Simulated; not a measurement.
# Mn2V2, PBE: a self-consistent calculation at fixed positions

Program: an electronic-structure code (development build), plane waves with its own PAW datasets. The cell is strained, with displaced atoms. It was generated, and needn't be a real material.

## Input

Lengths are in Å, energies in eV and positions fractional. Keys for the starting density, mixing and convergence are left out.

```yaml
crystal:
  lattice:
    - [2.940515, 0.036527, -2.913764]
    - [0.039829, 2.939769, 0.003302]
    - [2.931839, 0.043131, 2.905088]
  atoms:
    - { symbol: Mn, position: [0.003029, 0.002224, 0.998479] }
    - { symbol: Mn, position: [0.504665, 0.014009, 0.516261] }
    - { symbol: V, position: [0.008773, 0.480911, 0.4891] }
    - { symbol: V, position: [0.508713, 0.481459, 0.999883] }
kpoints:
  mp_grid: { grid: [4, 6, 4], shift: [0.5, 0.0, 0.5] }
magnetization:
  spin_polarized: false
scf:
  occupations: { method: fermi_dirac }
  lower_state_search: "off"
hamiltonian:
  pseudopotentials: { kind: paw }
  xc: pbe
basis:
  ecutwfc: 420
```

## Result

- Free energy: -13623.4770 eV per cell, -3405.8692 eV per atom (its zero depends on the PAW datasets)
- Energy extrapolated to zero smearing: -13623.4429 eV per cell
- Valence electrons: 56
- k-points at the start of the run: 48
- Spin: not polarised

Electrons near each atom are the smooth valence density's integral over a sphere (radii in Å: Mn 1.40, V 1.40). The spheres may overlap, only waves up to 11 Å⁻¹ are summed, and the values aren't ionic charges.

| Atom | Electrons |
|---|---|
| Mn 1 | 14.95 |
| Mn 2 | 14.95 |
| V 3 | 12.53 |
| V 4 | 12.54 |

Long-wave Fourier components of the smooth valence density, as its integral over the cell times exp(-iG·r), in electrons:

| h k l | d, Å | Re | Im |
|---|---|---|---|
| 1 0 0 | 4.139 | 0.00 | 0.12 |
| 0 0 1 | 4.127 | 0.09 | 0.69 |
| 0 1 0 | 2.939 | 4.26 | -3.02 |
| 1 0 1 | 2.935 | 4.10 | -1.12 |
| 1 0 -1 | 2.909 | 4.21 | 1.93 |
| 0 1 1 | 2.418 | 0.09 | 2.14 |
| 1 1 0 | 2.416 | 0.06 | 0.73 |
| 1 -1 0 | 2.377 | 0.02 | -0.54 |
| 0 1 -1 | 2.371 | 0.03 | -0.76 |
| 1 1 1 | 2.106 | 27.4 | -0.72 |
| 1 -1 -1 | 2.070 | 26.7 | -1.29 |
| 2 0 0 | 2.070 | 27.0 | -2.03 |
| 1 1 -1 | 2.065 | 27.0 | -0.11 |
| 0 0 2 | 2.063 | 26.8 | -0.60 |

This state isn't known to be the ground state.
